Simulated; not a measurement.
# PuS, PBE with spin-orbit coupling: a self-consistent calculation at fixed positions

Program: an electronic-structure code (development build), plane waves with its own PAW datasets. The cell matches entry 1522302 of the Crystallography Open Database, at 1.031 times its volume per atom.

## Input

Lengths are in Å, energies in eV and positions fractional. Keys for the starting density, mixing and convergence are left out.

```yaml
crystal:
  lattice:
    - [0.0, 2.79932, 2.79932]
    - [2.79932, 0.0, 2.79932]
    - [2.79932, 2.79932, 0.0]
  atoms:
    - { symbol: Pu, position: [0.0, 0.0, 0.0] }
    - { symbol: S, position: [0.5, 0.5, 0.5] }
kpoints:
  mp_grid: { grid: [6, 6, 6], shift: [0.0, 0.0, 0.0] }
magnetization:
  noncollinear: true
  spin_orbit: true
scf:
  occupations: { method: fermi_dirac, width: 0.0262 }
hamiltonian:
  pseudopotentials: { kind: paw_fr }
  xc: pbe
basis:
  ecutwfc: 420
```

## Result

- Free energy: -16074.5319 eV per cell, -8037.2660 eV per atom (its zero depends on the PAW datasets)
- Energy extrapolated to zero smearing: -16074.5308 eV per cell
- Valence electrons: 22
- k-points at the start of the run: 16
- Spin: spinor wavefunctions, with every site's spin moment under 0.01 μB

Electrons near each atom are the smooth valence density's integral over a sphere (radii in Å: Pu 1.40, S 1.32). The spheres may overlap, only waves up to 11 Å⁻¹ are summed, and the values aren't ionic charges.

| Atom | Electrons |
|---|---|
| Pu 1 | 13.24 |
| S 2 | 5.53 |

Long-wave Fourier components of the smooth valence density, as the integral over the cell of the density times exp(-iG·r), in electrons:

| h k l | d, Å | Re | Im |
|---|---|---|---|
| 0 0 1 | 3.232 | 5.16 | 0.00 |
| 0 1 0 | 3.232 | 5.16 | 0.00 |
| 1 0 0 | 3.232 | 5.16 | 0.00 |
| 1 1 1 | 3.232 | 5.16 | 0.00 |
| 0 1 1 | 2.799 | 9.02 | 0.00 |
| 1 0 1 | 2.799 | 9.02 | 0.00 |
| 1 1 0 | 2.799 | 9.02 | 0.00 |
| 0 1 -1 | 1.979 | 4.17 | 0.00 |
| 1 0 -1 | 1.979 | 4.17 | 0.00 |
| 1 1 2 | 1.979 | 4.17 | 0.00 |
| 1 2 1 | 1.979 | 4.17 | 0.00 |
| 1 -1 0 | 1.979 | 4.17 | 0.00 |
| 2 1 1 | 1.979 | 4.17 | 0.00 |
| 0 1 2 | 1.688 | 1.86 | 0.00 |

A later search on this cell and these settings reached a state 412 meV per atom lower, so the state above isn't the ground state. An open f shell has many self-consistent states, and a run often ends in a higher one.
